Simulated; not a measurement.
# Nb2Br8, a composed functional +U: a self-consistent calculation at fixed positions

Program: an electronic-structure code (development build), plane waves with its own PAW datasets. The cell matches entry 7702079 of the Crystallography Open Database, at 1.041 times its volume per atom.

## Input

Lengths are in Å, energies in eV and positions fractional. Keys for the starting density, mixing and convergence are left out.

```yaml
crystal:
  lattice:
    - [-4.54748268, 3.63975583, 4.74125568]
    - [4.18122152, -3.63975583, 4.74125568]
    - [4.54748268, 3.63975583, -4.74125568]
  atoms:
    - { symbol: Nb, position: [0.2168, 0.0, 0.2168] }
    - { symbol: Nb, position: [0.7832, 0.0, 0.7832] }
    - { symbol: Br, position: [0.2175, 0.2574, 0.0399] }
    - { symbol: Br, position: [0.7825, 0.7426, 0.9601] }
    - { symbol: Br, position: [0.29182, 0.74746, 0.98544] }
    - { symbol: Br, position: [0.23798, 0.25254, 0.54436] }
    - { symbol: Br, position: [0.70818, 0.25254, 0.01456] }
    - { symbol: Br, position: [0.76202, 0.74746, 0.45564] }
    - { symbol: Br, position: [0.6951, 0.2212, 0.5261] }
    - { symbol: Br, position: [0.3049, 0.7788, 0.4739] }
kpoints:
  mp_grid: { grid: [3, 3, 3], shift: [0.0, 0.0, 0.0] }
magnetization:
  spin_polarized: false
scf:
  occupations: { method: cold, width: 0.1088 }
  lower_state_search: "off"
hamiltonian:
  pseudopotentials: { kind: paw }
  xc: { exchange: r2scan, correlation: pbe }
  hubbard: { projectors: atomic, sites: [{ species: Nb, l: d, u_eff: 3.36 }] }
basis:
  ecutwfc: 500
```

## Result

- Free energy: -31468.6708 eV per cell, -3146.8671 eV per atom (its zero depends on the PAW datasets)
- Energy extrapolated to zero smearing: -31468.6708 eV per cell
- Valence electrons: 82
- k-points at the start of the run: 10
- Spin: not polarised

Electrons near each atom are the smooth valence density's integral over a sphere (radii in Å: Nb 1.40, Br 1.40). The spheres may overlap, only waves up to 11 Å⁻¹ are summed, and the values aren't ionic charges.

| Atom | Electrons |
|---|---|
| Nb 1 | 11.08 |
| Nb 2 | 11.08 |
| Br 3 | 6.13 |
| Br 4 | 6.13 |
| Br 5 | 6.13 |
| Br 6 | 6.13 |
| Br 7 | 6.13 |
| Br 8 | 6.13 |
| Br 9 | 6.11 |
| Br 10 | 6.11 |

Eigenvalues of the Hubbard occupation matrices (for one spin):

- Nb 1 4d: 0.37 0.41 0.57 0.70 0.72
- Nb 2 4d: 0.37 0.41 0.57 0.70 0.72

Long-wave Fourier components of the smooth valence density, as its integral over the cell times exp(-iG·r), in electrons:

| h k l | d, Å | Re | Im |
|---|---|---|---|
| 1 0 -1 | 6.547 | 24.5 | 0.00 |
| 0 1 0 | 6.300 | 22.7 | 0.00 |
| 1 0 0 | 5.774 | 0.82 | 0.00 |
| 0 1 -1 | 5.774 | 0.82 | 0.00 |
| 0 0 1 | 5.589 | 4.25 | 0.00 |
| 1 -1 0 | 5.589 | 4.25 | 0.00 |
| 1 1 -1 | 4.741 | 21.0 | 0.00 |
| 1 -1 -1 | 4.361 | 17.2 | 0.00 |
| 2 0 -1 | 3.660 | 3.10 | 0.00 |
| 1 1 -2 | 3.660 | 3.10 | 0.00 |
| 1 -1 1 | 3.640 | -14.1 | 0.00 |
| 0 2 -1 | 3.572 | 2.21 | 0.00 |
| 1 1 0 | 3.572 | 2.21 | 0.00 |
| 1 0 -2 | 3.520 | 4.58 | 0.00 |

This state isn't known to be the ground state.
